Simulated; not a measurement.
# NaScTe2, a composed functional: a self-consistent calculation at fixed positions

Program: an electronic-structure code (development build), plane waves with its own PAW datasets. The cell is strained, with displaced atoms. It was generated, and needn't be a real material.

## Input

Lengths are in Å, energies in eV and positions fractional. Keys for the starting density, mixing and convergence are left out.

```yaml
crystal:
  lattice:
    - [4.304381, -0.012197, -0.040335]
    - [-2.162753, 3.694656, -0.028168]
    - [-2.227478, 1.136312, 7.742599]
  atoms:
    - { symbol: Na, position: [0.018092, 0.993998, 0.016315] }
    - { symbol: Sc, position: [0.488712, 0.470624, 0.502186] }
    - { symbol: Te, position: [0.231426, 0.759486, 0.720136] }
    - { symbol: Te, position: [0.76792, 0.247127, 0.279876] }
kpoints:
  mp_grid: { grid: [5, 5, 3], shift: [0.5, 0.5, 0.5] }
magnetization:
  spin_polarized: false
scf:
  occupations: { method: fermi_dirac }
  lower_state_search: "off"
hamiltonian:
  pseudopotentials: { kind: paw }
  xc: { exchange: pbe, correlation: pbe }
basis:
  ecutwfc: 420
```

## Result

- Free energy: -17586.8457 eV per cell, -4396.7114 eV per atom (its zero depends on the PAW datasets)
- Energy extrapolated to zero smearing: -17586.8450 eV per cell
- Valence electrons: 52
- k-points at the start of the run: 38
- Spin: not polarised

Electrons near each atom are the smooth valence density's integral over a sphere (radii in Å: Na 1.40, Sc 1.40, Te 1.40). The spheres may overlap, only waves up to 11 Å⁻¹ are summed, and the values aren't ionic charges.

| Atom | Electrons |
|---|---|
| Na 1 | 8.19 |
| Sc 2 | 9.34 |
| Te 3 | 14.19 |
| Te 4 | 14.20 |

Long-wave Fourier components of the smooth valence density, as its integral over the cell times exp(-iG·r), in electrons:

| h k l | d, Å | Re | Im |
|---|---|---|---|
| 0 0 1 | 7.736 | -6.95 | -0.72 |
| 0 0 2 | 3.868 | -6.70 | -1.69 |
| 1 -1 -1 | 3.682 | 0.65 | 0.39 |
| 0 1 0 | 3.657 | 0.86 | -1.09 |
| 1 0 0 | 3.644 | 2.39 | -1.31 |
| 1 0 -1 | 3.562 | -7.44 | 0.49 |
| 1 -1 0 | 3.545 | -7.28 | -2.38 |
| 0 1 1 | 3.488 | -7.15 | 1.19 |
| 0 1 -1 | 3.149 | 32.1 | 1.83 |
| 1 -1 -2 | 3.140 | 32.3 | 0.24 |
| 1 0 1 | 3.083 | 31.2 | -1.04 |
| 1 0 -2 | 2.939 | 5.22 | 0.00 |
| 1 -1 1 | 2.902 | 6.43 | -0.72 |
| 0 1 2 | 2.851 | 6.44 | -2.17 |

This state isn't known to be the ground state.
